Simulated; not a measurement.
# Pu, r2SCAN: a self-consistent calculation at fixed positions

Program: an electronic-structure code (development build), plane waves with its own PAW datasets. The cell matches entry 1537897 of the Crystallography Open Database, at 1.006 times its volume per atom.

## Input

Lengths are in Å, energies in eV and positions fractional. Keys for the starting density, mixing and convergence are left out.

```yaml
crystal:
  lattice:
    - [0.0, 2.322139, 2.322139]
    - [2.322139, 0.0, 2.322139]
    - [2.322139, 2.322139, 0.0]
  atoms:
    - { symbol: Pu, position: [0.0, 0.0, 0.0] }
kpoints:
  mp_grid: { grid: [7, 7, 7], shift: [0.0, 0.0, 0.0] }
magnetization:
  spin_polarized: false
scf:
  occupations: { method: fermi_dirac, width: 0.1049 }
  lower_state_search: "off"
hamiltonian:
  pseudopotentials: { kind: paw }
  xc: r2scan
basis:
  ecutwfc: 500
```

## Result

- Free energy: -15075.9597 eV per cell, -15075.9597 eV per atom (its zero depends on the PAW datasets)
- Energy extrapolated to zero smearing: -15075.8392 eV per cell
- Valence electrons: 16
- k-points at the start of the run: 20
- Spin: not polarised

Electrons near each atom are the smooth valence density's integral over a sphere (radii in Å: Pu 1.40). The spheres may overlap, only waves up to 11 Å⁻¹ are summed, and the values aren't ionic charges.

| Atom | Electrons |
|---|---|
| Pu 1 | 13.43 |

Long-wave Fourier components of the smooth valence density, as the integral over the cell of the density times exp(-iG·r), in electrons:

| h k l | d, Å | Re | Im |
|---|---|---|---|
| 0 0 1 | 2.681 | 6.21 | 0.00 |
| 0 1 0 | 2.681 | 6.21 | 0.00 |
| 1 0 0 | 2.681 | 6.21 | 0.00 |
| 1 1 1 | 2.681 | 6.21 | 0.00 |
| 0 1 1 | 2.322 | 4.77 | 0.00 |
| 1 0 1 | 2.322 | 4.77 | 0.00 |
| 1 1 0 | 2.322 | 4.77 | 0.00 |
| 0 1 -1 | 1.642 | 1.74 | 0.00 |
| 1 0 -1 | 1.642 | 1.74 | 0.00 |
| 1 1 2 | 1.642 | 1.74 | 0.00 |
| 1 2 1 | 1.642 | 1.74 | 0.00 |
| 1 -1 0 | 1.642 | 1.74 | 0.00 |
| 2 1 1 | 1.642 | 1.74 | 0.00 |
| 0 1 2 | 1.400 | 0.64 | 0.00 |

A later search on this cell and these settings reached a state 14 meV per atom lower, so the state above isn't the ground state.
